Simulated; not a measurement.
# Mn4C4O12, PBE +U: a self-consistent calculation at fixed positions

Program: an electronic-structure code (development build), plane waves with its own PAW datasets. The cell matches entry 9007690 of the Crystallography Open Database, at 1.027 times its volume per atom.

## Input

Lengths are in Å, energies in eV and positions fractional. Keys for the starting density, mixing and convergence are left out.

```yaml
crystal:
  lattice:
    - [2.40697641, 1.38967076, 5.25815397]
    - [-2.40697641, 1.38967076, 5.25815397]
    - [0.0, -5.55868303, 10.51630794]
  atoms:
    - { symbol: Mn, position: [0.0, 0.0, 0.0] }
    - { symbol: Mn, position: [0.0, 0.0, 0.5] }
    - { symbol: Mn, position: [0.5, 0.5, 0.25] }
    - { symbol: Mn, position: [0.5, 0.5, 0.75] }
    - { symbol: C, position: [0.25, 0.25, 0.125] }
    - { symbol: C, position: [0.25, 0.25, 0.625] }
    - { symbol: C, position: [0.75, 0.75, 0.375] }
    - { symbol: C, position: [0.75, 0.75, 0.875] }
    - { symbol: O, position: [0.51975, 0.98025, 0.125] }
    - { symbol: O, position: [0.51975, 0.98025, 0.625] }
    - { symbol: O, position: [0.25, 0.51975, 0.490125] }
    - { symbol: O, position: [0.25, 0.51975, 0.990125] }
    - { symbol: O, position: [0.98025, 0.25, 0.259875] }
    - { symbol: O, position: [0.98025, 0.25, 0.759875] }
    - { symbol: O, position: [0.48025, 0.01975, 0.375] }
    - { symbol: O, position: [0.48025, 0.01975, 0.875] }
    - { symbol: O, position: [0.75, 0.48025, 0.009875] }
    - { symbol: O, position: [0.75, 0.48025, 0.509875] }
    - { symbol: O, position: [0.01975, 0.75, 0.240125] }
    - { symbol: O, position: [0.01975, 0.75, 0.740125] }
kpoints:
  mp_grid: { grid: [5, 5, 3], shift: [0.5, 0.5, 0.5] }
magnetization:
  spin_polarized: true
scf:
  occupations: { method: fermi_dirac }
hamiltonian:
  pseudopotentials: { kind: paw }
  xc: pbe
  hubbard:
    projectors: atomic
    sites: [{ species: Mn, l: d, u: 4.44, j: 0.79 }]
basis:
  ecutwfc: 420
```

## Result

- Free energy: -23404.1667 eV per cell, -1170.2083 eV per atom (its zero depends on the PAW datasets)
- Energy extrapolated to zero smearing: -23404.1667 eV per cell
- Valence electrons: 148
- k-points at the start of the run: 38 (the crystal's symmetry wasn't imposed)
- Spin: collinear
- Total spin moment of the cell: about 0.0 μB

Electrons near each atom are the smooth valence density's integral over a sphere (radii in Å: Mn 1.40, C 1.06, O 0.95). The spheres may overlap, only waves up to 11 Å⁻¹ are summed, and the values aren't ionic charges. The spin moments are the program's own, from other spheres that don't overlap.

| Atom | Electrons | Spin moment, μB |
|---|---|---|
| Mn 1 | 13.95 | -4.29 |
| Mn 2 | 13.95 | -4.29 |
| Mn 3 | 13.95 | 4.29 |
| Mn 4 | 13.95 | 4.29 |
| C 5 | 5.82 | 0.00 |
| C 6 | 5.82 | 0.00 |
| C 7 | 5.82 | 0.00 |
| C 8 | 5.82 | 0.00 |
| O 9 | 5.96 | 0.00 |
| O 10 | 5.96 | 0.00 |
| O 11 | 5.96 | 0.00 |
| O 12 | 5.96 | 0.00 |
| O 13 | 5.96 | 0.00 |
| O 14 | 5.96 | 0.00 |
| O 15 | 5.96 | 0.00 |
| O 16 | 5.96 | 0.00 |
| O 17 | 5.96 | 0.00 |
| O 18 | 5.96 | 0.00 |
| O 19 | 5.96 | 0.00 |
| O 20 | 5.96 | 0.00 |

Long-wave Fourier components of the smooth valence density, as its integral over the cell times exp(-iG·r), in electrons:

| h k l | d, Å | Re | Im |
|---|---|---|---|
| 1 1 0 | 3.686 | 20.9 | 0.00 |
| 1 0 2 | 3.686 | 20.9 | 0.00 |
| 0 1 2 | 3.686 | 20.9 | 0.00 |
| 1 1 4 | 2.865 | 60.6 | 0.00 |
| 2 1 2 | 2.865 | 60.6 | 0.00 |
| 1 2 2 | 2.865 | 60.6 | 0.00 |
| 2 2 4 | 2.629 | -17.9 | 0.00 |
| 0 1 -2 | 2.407 | 23.3 | 0.00 |
| 1 0 -2 | 2.407 | 23.3 | 0.00 |
| 1 -1 0 | 2.407 | 23.3 | 0.00 |
| 1 2 0 | 2.189 | -30.4 | 0.00 |
| 2 1 0 | 2.189 | 30.4 | 0.00 |
| 0 1 4 | 2.189 | -30.4 | 0.00 |
| 1 0 4 | 2.189 | 30.4 | 0.00 |

This state isn't known to be the ground state.
